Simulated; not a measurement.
# Bi2Fe2O6, r2SCAN: a self-consistent calculation at fixed positions

Program: an electronic-structure code (development build), plane waves with its own PAW datasets. The cell matches entry 1001090 of the Crystallography Open Database, at 1.008 times its volume per atom.

## Input

Lengths are in Å, energies in eV and positions fractional. Keys for the starting density, mixing and convergence are left out.

```yaml
crystal:
  lattice:
    - [2.80112315, 1.61722802, 4.63444612]
    - [-2.80112315, 1.61722802, 4.63444612]
    - [0.0, -3.23445604, 4.63444612]
  atoms:
    - { symbol: Bi, position: [0.0, 0.0, 0.0] }
    - { symbol: Bi, position: [0.5, 0.5, 0.5] }
    - { symbol: Fe, position: [0.2212, 0.2212, 0.2212] }
    - { symbol: Fe, position: [0.7212, 0.7212, 0.7212] }
    - { symbol: O, position: [0.3973, 0.5233, 0.9423] }
    - { symbol: O, position: [0.9423, 0.3973, 0.5233] }
    - { symbol: O, position: [0.5233, 0.9423, 0.3973] }
    - { symbol: O, position: [0.4423, 0.0233, 0.8973] }
    - { symbol: O, position: [0.0233, 0.8973, 0.4423] }
    - { symbol: O, position: [0.8973, 0.4423, 0.0233] }
kpoints:
  mp_grid: { grid: [4, 4, 4], shift: [0.5, 0.5, 0.5] }
magnetization:
  spin_polarized: false
scf:
  occupations: { method: cold, width: 0.0207 }
  lower_state_search: "off"
hamiltonian:
  pseudopotentials: { kind: paw }
  xc: r2scan
basis:
  ecutwfc: 500
```

## Result

- Free energy: -37200.6823 eV per cell, -3720.0682 eV per atom (its zero depends on the PAW datasets)
- Energy extrapolated to zero smearing: -37200.6818 eV per cell
- Valence electrons: 98
- k-points at the start of the run: 10
- Spin: not polarised

Electrons near each atom are the smooth valence density's integral over a sphere (radii in Å: Bi 1.40, Fe 1.40, O 0.95). The spheres may overlap, only waves up to 11 Å⁻¹ are summed, and the values aren't ionic charges.

| Atom | Electrons |
|---|---|
| Bi 1 | 12.55 |
| Bi 2 | 12.55 |
| Fe 3 | 16.06 |
| Fe 4 | 16.06 |
| O 5 | 5.65 |
| O 6 | 5.65 |
| O 7 | 5.65 |
| O 8 | 5.65 |
| O 9 | 5.65 |
| O 10 | 5.65 |

Long-wave Fourier components of the smooth valence density, as its integral over the cell times exp(-iG·r), in electrons:

| h k l | d, Å | Re | Im |
|---|---|---|---|
| 0 1 1 | 3.978 | -10.7 | -15.0 |
| 1 0 1 | 3.978 | -10.7 | -15.0 |
| 1 1 0 | 3.978 | -10.7 | -15.0 |
| 1 1 2 | 2.826 | 26.9 | 8.39 |
| 1 2 1 | 2.826 | 26.9 | 8.39 |
| 2 1 1 | 2.826 | 26.9 | 8.39 |
| 1 -1 0 | 2.801 | 26.6 | 0.00 |
| 0 1 -1 | 2.801 | 26.6 | 0.00 |
| 1 0 -1 | 2.801 | 26.6 | 0.00 |
| 0 1 2 | 2.397 | -8.46 | 7.18 |
| 0 2 1 | 2.397 | 8.46 | -7.18 |
| 1 0 2 | 2.397 | 8.46 | -7.18 |
| 2 0 1 | 2.397 | -8.46 | 7.18 |
| 1 2 0 | 2.397 | -8.46 | 7.18 |

This state isn't known to be the ground state.
